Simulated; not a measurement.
# K2Mn2O4, r2SCAN with spin-orbit coupling: a self-consistent calculation at fixed positions

Program: an electronic-structure code (development build), plane waves with its own PAW datasets. The cell is a known structure type with other elements put in, at an estimated volume. It was generated, and needn't be a real material.

## Input

Lengths are in Å, energies in eV and positions fractional. Keys for the starting density, mixing and convergence are left out.

```yaml
crystal:
  lattice:
    - [4.333909, 0.0, 0.0]
    - [2.166954, -5.826479, 0.0]
    - [0.0, 0.0, -5.375237]
  atoms:
    - { symbol: K, position: [0.3, 0.4, 0.75] }
    - { symbol: K, position: [0.7, 0.6, 0.25] }
    - { symbol: Mn, position: [0.0, 0.0, 0.75], spin: 4.5, spin_axis: [0.0, 0.0, -1.0] }
    - { symbol: Mn, position: [0.0, 0.0, 0.25], spin: -4.5, spin_axis: [0.0, 0.0, -1.0] }
    - { symbol: O, position: [0.106, 0.788, 0.0] }
    - { symbol: O, position: [0.894, 0.212, 0.5] }
    - { symbol: O, position: [0.894, 0.212, 0.0] }
    - { symbol: O, position: [0.106, 0.788, 0.5] }
kpoints:
  mp_grid: { grid: [5, 3, 4], shift: [0.0, 0.0, 0.0] }
magnetization:
  noncollinear: true
  spin_orbit: true
scf:
  occupations: { method: fermi_dirac }
hamiltonian:
  pseudopotentials: { kind: paw_fr }
  xc: r2scan
basis:
  ecutwfc: 500
```

## Result

- Free energy: -13168.8384 eV per cell, -1646.1048 eV per atom (its zero depends on the PAW datasets)
- Energy extrapolated to zero smearing: -13168.8384 eV per cell
- Valence electrons: 72
- k-points at the start of the run: 45
- Spin: spinor wavefunctions
- Total spin moment of the cell: about (0.0, 0.0, 0.0) μB

Electrons near each atom are the smooth valence density's integral over a sphere (radii in Å: K 1.40, Mn 1.40, O 0.95). The spheres may overlap, only waves up to 11 Å⁻¹ are summed, and the values aren't ionic charges. The spin moments are the program's own, under a smooth weight round each atom that overlaps its neighbours', so an atom can show some of a neighbour's spin and they needn't add up to the total.

| Atom | Electrons | Spin moment (x, y, z), μB |
|---|---|---|
| K 1 | 7.89 | 0.00, 0.00, -0.01 |
| K 2 | 7.89 | 0.00, 0.00, 0.01 |
| Mn 3 | 15.84 | 0.00, 0.00, -3.25 |
| Mn 4 | 15.84 | 0.00, 0.00, 3.25 |
| O 5 | 5.79 | 0.00, 0.00, 0.00 |
| O 6 | 5.79 | 0.00, 0.00, 0.00 |
| O 7 | 5.79 | 0.00, 0.00, 0.00 |
| O 8 | 5.79 | 0.00, 0.00, 0.00 |

Long-wave Fourier components of the smooth valence density, as the integral over the cell of the density times exp(-iG·r), in electrons:

| h k l | d, Å | Re | Im |
|---|---|---|---|
| 0 1 0 | 5.827 | 19.7 | 0.00 |
| 1 0 0 | 4.062 | 36.5 | 0.00 |
| 1 1 0 | 4.062 | 36.5 | 0.00 |
| 0 1 1 | 3.951 | 7.34 | 0.00 |
| 0 1 -1 | 3.951 | -7.34 | 0.00 |
| 1 0 1 | 3.241 | 10.3 | 0.00 |
| 1 0 -1 | 3.241 | -10.3 | 0.00 |
| 1 1 1 | 3.241 | -10.3 | 0.00 |
| 1 1 -1 | 3.241 | 10.3 | 0.00 |
| 0 2 0 | 2.913 | 7.05 | 0.00 |
| 1 -1 0 | 2.893 | 20.6 | 0.00 |
| 1 2 0 | 2.893 | 20.6 | 0.00 |
| 0 0 2 | 2.688 | -11.2 | 0.00 |
| 0 2 1 | 2.561 | -8.22 | 0.00 |

This state isn't known to be the ground state.
